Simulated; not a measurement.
# SmB6, PBE +U: a self-consistent calculation at fixed positions

Program: an electronic-structure code (development build), plane waves with its own PAW datasets. The cell matches entry 2104764 of the Crystallography Open Database, at 1.004 times its volume per atom.

## Input

Lengths are in Å, energies in eV and positions fractional. Keys for the starting density, mixing and convergence are left out.

```yaml
crystal:
  lattice:
    - [4.13864028, 0.0, 0.0]
    - [0.0, 4.13864028, 0.0]
    - [0.0, 0.0, 4.13864028]
  atoms:
    - { symbol: Sm, position: [0.5, 0.5, 0.5], spin: 3.91 }
    - { symbol: B, position: [0.0, 0.0, 0.2989], spin: 0.6 }
    - { symbol: B, position: [0.0, 0.0, 0.7011], spin: 0.6 }
    - { symbol: B, position: [0.2989, 0.0, 0.0], spin: 0.6 }
    - { symbol: B, position: [0.7011, 0.0, 0.0], spin: 0.6 }
    - { symbol: B, position: [0.0, 0.2989, 0.0], spin: 0.6 }
    - { symbol: B, position: [0.0, 0.7011, 0.0], spin: 0.6 }
kpoints:
  mp_grid: { grid: [4, 4, 4], shift: [0.0, 0.0, 0.0] }
magnetization:
  spin_polarized: true
scf:
  occupations: { method: cold, width: 0.1669 }
  lower_state_search: "off"
hamiltonian:
  pseudopotentials: { kind: paw }
  xc: pbe
  hubbard:
    projectors: all-electron-ortho-atomic
    sites: [{ species: Sm, l: f, u_eff: 6.67 }]
basis:
  ecutwfc: 420
```

## Result

- Free energy: -9182.6128 eV per cell, -1311.8018 eV per atom (its zero depends on the PAW datasets)
- Valence electrons: 34
- Spin: collinear
- Total spin moment of the cell: about 6.1 μB

Electrons near each atom are the smooth valence density's integral over a sphere (radii in Å: Sm 1.40, B 1.15). The spheres may overlap, only waves up to 11 Å⁻¹ are summed, and the values aren't ionic charges. The spin moments are the program's own, from other spheres that don't overlap.

| Atom | Electrons | Spin moment, μB |
|---|---|---|
| Sm 1 | 13.84 | 5.88 |
| B 2 | 3.61 | 0.00 |
| B 3 | 3.61 | 0.00 |
| B 4 | 3.61 | 0.00 |
| B 5 | 3.61 | 0.00 |
| B 6 | 3.61 | 0.00 |
| B 7 | 3.61 | 0.00 |

Eigenvalues of the Hubbard occupation matrices (spin up; spin down):

- Sm 1 4f: 0.01 0.98 0.98 0.98 1.00 1.00 1.00; 0.00 0.00 0.00 0.00 0.00 0.00 0.00

Long-wave Fourier components of the smooth valence density, as its integral over the cell times exp(-iG·r), in electrons:

| h k l | d, Å | Re | Im |
|---|---|---|---|
| 0 0 1 | 4.139 | -4.35 | 0.00 |
| 0 1 0 | 4.139 | -4.35 | 0.00 |
| 1 0 0 | 4.139 | -4.35 | 0.00 |
| 0 1 1 | 2.926 | 9.73 | 0.00 |
| 0 1 -1 | 2.926 | 9.73 | 0.00 |
| 1 0 1 | 2.926 | 9.73 | 0.00 |
| 1 0 -1 | 2.926 | 9.73 | 0.00 |
| 1 1 0 | 2.926 | 9.73 | 0.00 |
| 1 -1 0 | 2.926 | 9.73 | 0.00 |
| 1 1 1 | 2.389 | -8.70 | 0.00 |
| 1 1 -1 | 2.389 | -8.70 | 0.00 |
| 1 -1 1 | 2.389 | -8.70 | 0.00 |
| 1 -1 -1 | 2.389 | -8.70 | 0.00 |
| 0 0 2 | 2.069 | 7.08 | 0.00 |

This state isn't known to be the ground state. An open f shell has many self-consistent states, and a run often ends in a higher one.
